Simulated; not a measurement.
# TbBPd3, a composed functional: a self-consistent calculation at fixed positions

Program: an electronic-structure code (development build), plane waves with its own PAW datasets. The cell is strained, with displaced atoms. It was generated, and needn't be a real material.

## Input

Lengths are in Å, energies in eV and positions fractional. Keys for the starting density, mixing and convergence are left out.

```yaml
crystal:
  lattice:
    - [4.152544, -0.002317, -0.001048]
    - [-0.002317, 4.147439, -0.001401]
    - [-0.001048, -0.001401, 4.154053]
  atoms:
    - { symbol: Tb, position: [0.029085, 0.058295, 0.017286] }
    - { symbol: B, position: [0.473987, 0.49946, 0.553134] }
    - { symbol: Pd, position: [0.055979, 0.541233, 0.497865] }
    - { symbol: Pd, position: [0.538139, 0.008802, 0.518097] }
    - { symbol: Pd, position: [0.559676, 0.480537, 0.002383] }
kpoints:
  mp_grid: { grid: [4, 4, 4], shift: [0.0, 0.0, 0.0] }
magnetization:
  spin_polarized: false
scf:
  occupations: { method: fermi_dirac }
  lower_state_search: "off"
hamiltonian:
  pseudopotentials: { kind: paw }
  xc: { exchange: { pbe: 0.57, rpw86: 0.43 }, correlation: pbe }
basis:
  ecutwfc: 420
```

## Result

- Free energy: -31100.8166 eV per cell, -6220.1633 eV per atom (its zero depends on the PAW datasets)
- Energy extrapolated to zero smearing: -31100.3737 eV per cell
- Valence electrons: 76
- k-points at the start of the run: 36
- Spin: not polarised

Electrons near each atom are the smooth valence density's integral over a sphere (radii in Å: Tb 1.40, B 1.15, Pd 1.40). The spheres may overlap, only waves up to 11 Å⁻¹ are summed, and the values aren't ionic charges.

| Atom | Electrons |
|---|---|
| Tb 1 | 17.09 |
| B 2 | 3.90 |
| Pd 3 | 17.82 |
| Pd 4 | 17.66 |
| Pd 5 | 17.74 |

Long-wave Fourier components of the smooth valence density, as its integral over the cell times exp(-iG·r), in electrons:

| h k l | d, Å | Re | Im |
|---|---|---|---|
| 0 0 1 | 4.154 | -1.76 | 0.34 |
| 1 0 0 | 4.152 | -1.59 | 0.72 |
| 0 1 0 | 4.147 | -2.25 | -4.03 |
| 1 0 -1 | 2.938 | 2.55 | 6.59 |
| 1 -1 0 | 2.936 | -0.03 | 0.07 |
| 1 0 1 | 2.936 | 1.63 | 0.71 |
| 0 1 -1 | 2.936 | 0.57 | -7.76 |
| 0 1 1 | 2.934 | -0.13 | -7.80 |
| 1 1 0 | 2.933 | 1.85 | 1.34 |
| 1 -1 1 | 2.398 | 35.1 | -7.25 |
| 1 -1 -1 | 2.397 | 35.3 | -3.77 |
| 1 1 -1 | 2.397 | 33.8 | -14.0 |
| 1 1 1 | 2.395 | 32.0 | -17.2 |
| 0 0 2 | 2.077 | 31.5 | -3.90 |

This state isn't known to be the ground state.
